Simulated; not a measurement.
# Zr4P2S2, PBE: a self-consistent calculation at fixed positions

Program: an electronic-structure code (development build), plane waves with its own PAW datasets. The cell is a known structure type with other elements put in, then strained and with its atoms displaced. It was generated, and needn't be a real material.

## Input

Lengths are in Å, energies in eV and positions fractional. Keys for the starting density, mixing and convergence are left out.

```yaml
crystal:
  lattice:
    - [1.926963, 3.136574, -0.063522]
    - [-1.784774, 3.054481, -0.099997]
    - [0.130069, -0.336654, 13.097729]
  atoms:
    - { symbol: Zr, position: [0.368161, 0.311685, 0.083151] }
    - { symbol: Zr, position: [0.674154, 0.65227, 0.587014] }
    - { symbol: Zr, position: [0.327334, 0.37035, 0.391903] }
    - { symbol: Zr, position: [0.645525, 0.691033, 0.898765] }
    - { symbol: P, position: [0.032402, 0.007315, 0.991375] }
    - { symbol: P, position: [0.991457, 0.022916, 0.497258] }
    - { symbol: S, position: [0.645271, 0.659564, 0.257574] }
    - { symbol: S, position: [0.368, 0.310563, 0.745615] }
kpoints:
  mp_grid: { grid: [6, 6, 2], shift: [0.5, 0.5, 0.5] }
magnetization:
  spin_polarized: false
scf:
  occupations: { method: fermi_dirac }
  lower_state_search: "off"
hamiltonian:
  pseudopotentials: { kind: paw }
  xc: pbe
basis:
  ecutwfc: 420
```

## Result

- Free energy: -20060.3324 eV per cell, -2507.5415 eV per atom (its zero depends on the PAW datasets)
- Energy extrapolated to zero smearing: -20060.2737 eV per cell
- Valence electrons: 70
- k-points at the start of the run: 36
- Spin: not polarised

Electrons near each atom are the smooth valence density's integral over a sphere (radii in Å: Zr 1.40, P 1.39, S 1.32). The spheres may overlap, only waves up to 11 Å⁻¹ are summed, and the values aren't ionic charges.

| Atom | Electrons |
|---|---|
| Zr 1 | 10.33 |
| Zr 2 | 10.33 |
| Zr 3 | 10.20 |
| Zr 4 | 10.30 |
| P 5 | 5.56 |
| P 6 | 5.45 |
| S 7 | 5.34 |
| S 8 | 5.29 |

Long-wave Fourier components of the smooth valence density, as its integral over the cell times exp(-iG·r), in electrons:

| h k l | d, Å | Re | Im |
|---|---|---|---|
| 0 0 1 | 13.082 | 0.01 | 0.04 |
| 0 0 2 | 6.541 | 13.0 | 2.63 |
| 0 0 3 | 4.361 | 2.55 | 0.72 |
| 0 0 4 | 3.271 | -7.53 | -4.29 |
| 1 0 0 | 3.246 | -13.9 | 0.23 |
| 1 0 -1 | 3.157 | 5.22 | -1.14 |
| 1 0 1 | 3.144 | -9.11 | -0.99 |
| 0 1 0 | 3.117 | -10.9 | -0.03 |
| 1 1 0 | 3.090 | -8.75 | -0.16 |
| 0 1 -1 | 3.063 | 9.25 | -2.16 |
| 1 1 -1 | 3.043 | -7.97 | 1.46 |
| 0 1 1 | 3.002 | -3.90 | 0.19 |
| 1 1 1 | 2.972 | 6.11 | -0.51 |
| 1 0 -2 | 2.918 | 0.53 | 0.22 |

This state isn't known to be the ground state.
